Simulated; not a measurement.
# Al2Te4Ag2, r2SCAN: a self-consistent calculation at fixed positions

Program: an electronic-structure code (development build), plane waves with its own PAW datasets. The cell is a crystal's, with a point defect. It was generated, and needn't be a real material.

## Input

Lengths are in Å, energies in eV and positions fractional. Keys for the starting density, mixing and convergence are left out.

```yaml
crystal:
  lattice:
    - [-0.165839, 6.29536, -0.007254]
    - [6.276572, -0.165839, -0.08584]
    - [3.136012, 3.071576, -5.893207]
  atoms:
    - { symbol: Al, position: [0.466964, 0.486162, 0.017854] }
    - { symbol: Te, position: [0.219131, 0.73073, 0.513749] }
    - { symbol: Ag, position: [0.013913, 0.012754, 0.953223] }
    - { symbol: Ag, position: [0.697978, 0.228306, 0.553243] }
    - { symbol: Te, position: [0.426398, 0.435096, 0.730846] }
    - { symbol: Te, position: [0.574475, 0.075507, 0.288728] }
    - { symbol: Al, position: [0.876239, 0.895492, 0.725456] }
    - { symbol: Te, position: [0.132767, 0.615651, 0.242716] }
kpoints:
  mp_grid: { grid: [3, 4, 3], shift: [0.5, 0.5, 0.5] }
magnetization:
  spin_polarized: false
scf:
  occupations: { method: methfessel_paxton, width: 0.1313 }
  lower_state_search: "off"
hamiltonian:
  pseudopotentials: { kind: paw }
  xc: r2scan
basis:
  ecutwfc: 500
```

## Result

- Free energy: -44263.7278 eV per cell, -5532.9660 eV per atom (its zero depends on the PAW datasets)
- Energy extrapolated to zero smearing: -44263.7276 eV per cell
- Valence electrons: 108
- k-points at the start of the run: 18
- Spin: not polarised

Electrons near each atom are the smooth valence density's integral over a sphere (radii in Å: Al 1.40, Te 1.40, Ag 1.40). The spheres may overlap, only waves up to 11 Å⁻¹ are summed, and the values aren't ionic charges.

| Atom | Electrons |
|---|---|
| Al 1 | 2.19 |
| Te 2 | 14.42 |
| Ag 3 | 18.02 |
| Ag 4 | 18.20 |
| Te 5 | 14.41 |
| Te 6 | 14.29 |
| Al 7 | 2.02 |
| Te 8 | 14.26 |

Long-wave Fourier components of the smooth valence density, as the integral over the cell of the density times exp(-iG·r), in electrons:

| h k l | d, Å | Re | Im |
|---|---|---|---|
| 0 0 1 | 5.845 | -15.8 | 0.19 |
| 0 1 1 | 5.589 | 23.3 | -3.19 |
| 1 0 1 | 5.546 | 18.0 | -9.61 |
| 1 0 0 | 5.530 | -1.54 | -7.50 |
| 0 1 0 | 5.462 | 6.63 | -6.20 |
| 1 -1 0 | 4.562 | -21.3 | -1.72 |
| 1 1 1 | 4.327 | 1.46 | 9.31 |
| 1 -1 -1 | 3.627 | 37.7 | -28.3 |
| 1 -1 1 | 3.566 | 40.0 | 34.4 |
| 1 1 2 | 3.514 | 35.6 | -27.0 |
| 1 1 0 | 3.443 | 37.1 | 35.0 |
| 0 1 2 | 3.351 | 15.0 | 13.1 |
| 1 0 2 | 3.317 | 21.7 | 13.7 |
| 1 0 -1 | 3.307 | 19.9 | -0.49 |

This state isn't known to be the ground state.
